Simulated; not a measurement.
# H4O8Se2, a composed functional: a self-consistent calculation at fixed positions

Program: an electronic-structure code (development build), plane waves with its own PAW datasets. The cell is a known structure type with other elements put in, at an estimated volume. It was generated, and needn't be a real material.

## Input

Lengths are in Å, energies in eV and positions fractional. Keys for the starting density, mixing and convergence are left out.

```yaml
crystal:
  lattice:
    - [4.186411, 2.454541, 0.0]
    - [4.186411, -2.454541, 0.0]
    - [-0.988695, -2.454541, -8.295262]
  atoms:
    - { symbol: H, position: [0.832, 0.514, 0.626] }
    - { symbol: H, position: [0.36, 0.794, 0.874] }
    - { symbol: H, position: [0.168, 0.486, 0.374] }
    - { symbol: H, position: [0.64, 0.206, 0.126] }
    - { symbol: O, position: [0.753, 0.257, 0.674] }
    - { symbol: O, position: [0.569, 0.921, 0.826] }
    - { symbol: O, position: [0.247, 0.743, 0.326] }
    - { symbol: O, position: [0.431, 0.079, 0.174] }
    - { symbol: O, position: [0.882, 0.697, 0.625] }
    - { symbol: O, position: [0.178, 0.743, 0.875] }
    - { symbol: O, position: [0.118, 0.303, 0.375] }
    - { symbol: O, position: [0.822, 0.257, 0.125] }
    - { symbol: Se, position: [0.778, 0.972, 0.75] }
    - { symbol: Se, position: [0.222, 0.028, 0.25] }
kpoints:
  mp_grid: { grid: [5, 4, 2], shift: [0.0, 0.0, 0.0] }
magnetization:
  spin_polarized: false
scf:
  occupations: { method: fermi_dirac }
  lower_state_search: "off"
hamiltonian:
  pseudopotentials: { kind: paw }
  xc: { exchange: { b88: 0.62, pbe: 0.38 }, correlation: pbe }
basis:
  ecutwfc: 420
```

## Result

- Free energy: -15545.3695 eV per cell, -1110.3835 eV per atom (its zero depends on the PAW datasets)
- Energy extrapolated to zero smearing: -15545.3695 eV per cell
- Valence electrons: 84
- k-points at the start of the run: 22
- Spin: not polarised

Electrons near each atom are the smooth valence density's integral over a sphere (radii in Å: H 0.66, O 0.95, Se 1.40). The spheres may overlap, only waves up to 11 Å⁻¹ are summed, and the values aren't ionic charges.

| Atom | Electrons |
|---|---|
| H 1 | 0.90 |
| H 2 | 0.90 |
| H 3 | 0.90 |
| H 4 | 0.90 |
| O 5 | 6.14 |
| O 6 | 6.14 |
| O 7 | 6.14 |
| O 8 | 6.14 |
| O 9 | 5.91 |
| O 10 | 5.91 |
| O 11 | 5.91 |
| O 12 | 5.91 |
| Se 13 | 19.79 |
| Se 14 | 19.79 |

Long-wave Fourier components of the smooth valence density, as its integral over the cell times exp(-iG·r), in electrons:

| h k l | d, Å | Re | Im |
|---|---|---|---|
| 0 1 0 | 4.157 | 28.1 | 0.00 |
| 1 0 -1 | 4.157 | 28.1 | 0.00 |
| 0 0 2 | 4.148 | -36.6 | 0.00 |
| 0 1 1 | 4.039 | -7.13 | 0.00 |
| 1 0 0 | 4.039 | 7.13 | 0.00 |
| 1 1 -1 | 3.906 | 32.7 | 0.00 |
| 1 1 1 | 3.552 | -23.2 | 0.00 |
| 0 1 -1 | 3.460 | 20.7 | 0.00 |
| 1 0 -2 | 3.460 | -20.7 | 0.00 |
| 0 1 2 | 3.265 | -38.8 | 0.00 |
| 1 0 1 | 3.265 | -38.8 | 0.00 |
| 0 1 -2 | 2.690 | -12.1 | 0.00 |
| 1 0 -3 | 2.690 | -12.1 | 0.00 |
| 0 1 3 | 2.537 | -18.5 | 0.00 |

This state isn't known to be the ground state.
